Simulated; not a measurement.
# HFe2B2, LDA with spin-orbit coupling: a self-consistent calculation at fixed positions

Program: an electronic-structure code (development build), plane waves with its own PAW datasets. The cell is a known structure type with other elements put in, then strained and with its atoms displaced. It was generated, and needn't be a real material.

## Input

Lengths are in Å, energies in eV and positions fractional. Keys for the starting density, mixing and convergence are left out.

```yaml
crystal:
  lattice:
    - [0.017746, 3.180567, 0.023213]
    - [3.09388, 0.017746, 0.004357]
    - [1.549998, 1.568177, -4.074946]
  atoms:
    - { symbol: H, position: [0.99915, 0.02075, 0.961103] }
    - { symbol: Fe, position: [0.746552, 0.224004, 0.510844], spin: 4, spin_axis: [0.33454, 0.33846, -0.8795] }
    - { symbol: Fe, position: [0.259266, 0.767616, 0.482266], spin: -4, spin_axis: [0.33454, 0.33846, -0.8795] }
    - { symbol: B, position: [0.400689, 0.341289, 0.234667] }
    - { symbol: B, position: [0.577359, 0.631108, 0.765986] }
kpoints:
  mp_grid: { grid: [6, 6, 5], shift: [0.5, 0.0, 0.5] }
magnetization:
  noncollinear: true
  spin_orbit: true
scf:
  occupations: { method: cold, width: 0.0602 }
hamiltonian:
  pseudopotentials: { kind: paw_fr }
  xc: lda
basis:
  ecutwfc: 420
```

## Result

- Free energy: -9151.1472 eV per cell, -1830.2294 eV per atom (its zero depends on the PAW datasets)
- Energy extrapolated to zero smearing: -9151.1471 eV per cell
- Valence electrons: 39
- k-points at the start of the run: 180
- Spin: spinor wavefunctions
- Total spin moment of the cell: about (0.6, -0.2, -1.9) μB

Electrons near each atom are the smooth valence density's integral over a sphere (radii in Å: H 0.66, Fe 1.40, B 1.15). The spheres may overlap, only waves up to 11 Å⁻¹ are summed, and the values aren't ionic charges. The spin moments are the program's own, under a smooth weight round each atom that overlaps its neighbours', so an atom can show some of a neighbour's spin and they needn't add up to the total.

| Atom | Electrons | Spin moment (x, y, z), μB |
|---|---|---|
| H 1 | 0.40 | 0.01, 0.00, -0.02 |
| Fe 2 | 17.42 | 0.29, -0.11, -1.00 |
| Fe 3 | 17.47 | 0.27, -0.10, -0.94 |
| B 4 | 3.61 | 0.05, -0.02, -0.17 |
| B 5 | 3.49 | 0.05, -0.02, -0.17 |

Long-wave Fourier components of the smooth valence density, as its integral over the cell times exp(-iG·r), in electrons:

| h k l | d, Å | Re | Im |
|---|---|---|---|
| 0 0 1 | 4.088 | -25.2 | -0.41 |
| 1 0 0 | 2.979 | -2.77 | -0.15 |
| 1 0 1 | 2.949 | -2.24 | 0.03 |
| 0 1 0 | 2.896 | 2.04 | -0.13 |
| 0 1 1 | 2.891 | -2.81 | -0.18 |
| 1 1 1 | 2.230 | -16.6 | -0.25 |
| 1 -1 0 | 2.205 | -16.6 | 0.84 |
| 1 0 -1 | 2.085 | 3.27 | -0.14 |
| 1 0 2 | 2.054 | 3.60 | 0.30 |
| 0 1 -1 | 2.048 | -2.66 | -0.07 |
| 0 0 2 | 2.044 | 16.0 | 0.89 |
| 0 1 2 | 2.042 | 0.23 | 0.16 |
| 1 1 0 | 1.968 | 16.5 | 0.10 |
| 1 1 2 | 1.948 | 16.5 | 0.93 |

This state isn't known to be the ground state.
